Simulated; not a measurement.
# Sr8Ag8As8, r2SCAN: a self-consistent calculation at fixed positions

Program: an electronic-structure code (development build), plane waves with its own PAW datasets. The cell is disordered. It was generated, and needn't be a real material.

## Input

Lengths are in Å, energies in eV and positions fractional. Keys for the starting density, mixing and convergence are left out.

```yaml
crystal:
  lattice:
    - [8.663, -1.699002, 0.081271]
    - [0.824718, 8.319788, -0.80236]
    - [0.794634, -1.3299, 8.70619]
  atoms:
    - { symbol: Sr, position: [0.210172, 0.830435, 0.74431] }
    - { symbol: Sr, position: [0.229231, 0.125974, 0.094635] }
    - { symbol: Sr, position: [0.972279, 0.476207, 0.870022] }
    - { symbol: Sr, position: [0.645984, 0.985593, 0.505423] }
    - { symbol: Sr, position: [0.570639, 0.595594, 0.086123] }
    - { symbol: Sr, position: [0.379526, 0.257549, 0.453311] }
    - { symbol: Sr, position: [0.836996, 0.854725, 0.925638] }
    - { symbol: Sr, position: [0.616358, 0.180664, 0.979476] }
    - { symbol: Ag, position: [0.020349, 0.643976, 0.398737] }
    - { symbol: Ag, position: [0.693447, 0.414687, 0.318418] }
    - { symbol: Ag, position: [0.269381, 0.883236, 0.368921] }
    - { symbol: Ag, position: [0.306848, 0.349105, 0.824113] }
    - { symbol: Ag, position: [0.214179, 0.615008, 0.110997] }
    - { symbol: Ag, position: [0.022445, 0.128785, 0.414194] }
    - { symbol: Ag, position: [0.737535, 0.663604, 0.595105] }
    - { symbol: Ag, position: [0.6324, 0.355641, 0.696644] }
    - { symbol: As, position: [0.980562, 0.363798, 0.178151] }
    - { symbol: As, position: [0.037115, 0.132623, 0.839733] }
    - { symbol: As, position: [0.840594, 0.777229, 0.24158] }
    - { symbol: As, position: [0.944059, 0.923135, 0.607945] }
    - { symbol: As, position: [0.309619, 0.5966, 0.440081] }
    - { symbol: As, position: [0.7988, 0.111288, 0.226568] }
    - { symbol: As, position: [0.442392, 0.580473, 0.675036] }
    - { symbol: As, position: [0.496206, 0.826531, 0.896378] }
kpoints:
  mp_grid: { grid: [2, 3, 2], shift: [0.0, 0.5, 0.5] }
magnetization:
  spin_polarized: false
scf:
  occupations: { method: fermi_dirac }
  lower_state_search: "off"
hamiltonian:
  pseudopotentials: { kind: paw }
  xc: r2scan
basis:
  ecutwfc: 500
```

## Result

- Free energy: -128193.2367 eV per cell, -5341.3849 eV per atom (its zero depends on the PAW datasets)
- Energy extrapolated to zero smearing: -128193.0675 eV per cell
- Valence electrons: 352
- k-points at the start of the run: 6
- Spin: not polarised

Electrons near each atom are the smooth valence density's integral over a sphere (radii in Å: Sr 1.40, Ag 1.40, As 1.40). The spheres may overlap, only waves up to 11 Å⁻¹ are summed, and the values aren't ionic charges.

| Atom | Electrons |
|---|---|
| Sr 1 | 8.15 |
| Sr 2 | 8.07 |
| Sr 3 | 8.07 |
| Sr 4 | 8.06 |
| Sr 5 | 8.07 |
| Sr 6 | 8.08 |
| Sr 7 | 8.20 |
| Sr 8 | 8.08 |
| Ag 9 | 18.11 |
| Ag 10 | 18.06 |
| Ag 11 | 18.05 |
| Ag 12 | 18.04 |
| Ag 13 | 18.00 |
| Ag 14 | 18.01 |
| Ag 15 | 18.07 |
| Ag 16 | 18.09 |
| As 17 | 14.02 |
| As 18 | 14.16 |
| As 19 | 14.00 |
| As 20 | 14.18 |
| As 21 | 14.06 |
| As 22 | 14.09 |
| As 23 | 14.15 |
| As 24 | 14.12 |

Long-wave Fourier components of the smooth valence density, as the integral over the cell of the density times exp(-iG·r), in electrons:

| h k l | d, Å | Re | Im |
|---|---|---|---|
| 1 0 0 | 8.738 | 22.3 | 3.72 |
| 0 0 1 | 8.547 | -31.3 | -13.4 |
| 0 1 0 | 8.146 | -24.5 | 16.3 |
| 0 1 -1 | 6.697 | -5.16 | -20.3 |
| 1 0 1 | 6.467 | -2.14 | -50.3 |
| 1 -1 0 | 6.171 | 23.8 | 7.86 |
| 1 0 -1 | 5.806 | -12.8 | 29.4 |
| 1 1 0 | 5.766 | 42.1 | 2.33 |
| 1 -1 1 | 5.716 | -18.7 | 81.3 |
| 0 1 1 | 5.329 | 5.46 | -23.2 |
| 1 1 -1 | 4.989 | -26.7 | -2.16 |
| 1 1 1 | 4.595 | -27.8 | -3.32 |
| 1 -1 -1 | 4.505 | -13.1 | -14.1 |
| 2 0 0 | 4.369 | -15.5 | 3.39 |

This state isn't known to be the ground state.
